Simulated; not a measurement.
# Tl2Ga2Se4, PBE: a self-consistent calculation at fixed positions

Program: an electronic-structure code (development build), plane waves with its own PAW datasets. The cell is disordered. It was generated, and needn't be a real material.

## Input

Lengths are in Å, energies in eV and positions fractional. Keys for the starting density, mixing and convergence are left out.

```yaml
crystal:
  lattice:
    - [6.947668, -1.343166, -0.368961]
    - [-0.424199, 6.108155, 0.069778]
    - [-0.6509, 0.078459, 5.444182]
  atoms:
    - { symbol: Tl, position: [0.726254, 0.237526, 0.121532] }
    - { symbol: Tl, position: [0.362033, 0.425481, 0.810916] }
    - { symbol: Ga, position: [0.32992, 0.91753, 0.83436] }
    - { symbol: Ga, position: [0.996825, 0.584696, 0.52925] }
    - { symbol: Se, position: [0.375938, 0.675967, 0.308072] }
    - { symbol: Se, position: [0.716105, 0.984116, 0.626515] }
    - { symbol: Se, position: [0.095958, 0.080517, 0.393862] }
    - { symbol: Se, position: [0.753279, 0.746546, 0.102914] }
kpoints:
  mp_grid: { grid: [3, 3, 4], shift: [0.0, 0.0, 0.0] }
magnetization:
  spin_polarized: false
scf:
  occupations: { method: fermi_dirac }
  lower_state_search: "off"
hamiltonian:
  pseudopotentials: { kind: paw }
  xc: pbe
basis:
  ecutwfc: 420
```

## Result

- Free energy: -52329.3136 eV per cell, -6541.1642 eV per atom (its zero depends on the PAW datasets)
- Energy extrapolated to zero smearing: -52329.2040 eV per cell
- Valence electrons: 116
- k-points at the start of the run: 19
- Spin: not polarised

Electrons near each atom are the smooth valence density's integral over a sphere (radii in Å: Tl 1.40, Ga 1.40, Se 1.40). The spheres may overlap, only waves up to 11 Å⁻¹ are summed, and the values aren't ionic charges.

| Atom | Electrons |
|---|---|
| Tl 1 | 11.24 |
| Tl 2 | 11.23 |
| Ga 3 | 11.63 |
| Ga 4 | 11.60 |
| Se 5 | 14.75 |
| Se 6 | 14.71 |
| Se 7 | 14.74 |
| Se 8 | 14.73 |

Long-wave Fourier components of the smooth valence density, as its integral over the cell times exp(-iG·r), in electrons:

| h k l | d, Å | Re | Im |
|---|---|---|---|
| 1 0 0 | 6.750 | -3.94 | 2.72 |
| 0 1 0 | 5.916 | 11.3 | 17.5 |
| 0 0 1 | 5.403 | -8.68 | -5.94 |
| 1 -1 0 | 5.149 | 1.93 | 16.4 |
| 1 0 -1 | 4.612 | -26.4 | 17.4 |
| 0 1 -1 | 4.011 | -10.7 | -6.30 |
| 1 1 0 | 3.974 | 2.96 | 1.94 |
| 1 -1 -1 | 3.970 | 0.19 | -0.84 |
| 0 1 1 | 3.968 | 0.81 | 5.54 |
| 1 0 1 | 3.910 | -12.5 | 2.42 |
| 1 -1 1 | 3.524 | 6.53 | -17.0 |
| 1 1 -1 | 3.377 | 15.8 | 10.4 |
| 2 0 0 | 3.375 | -22.2 | 10.2 |
| 2 -1 0 | 3.320 | -0.14 | -15.3 |

This state isn't known to be the ground state.
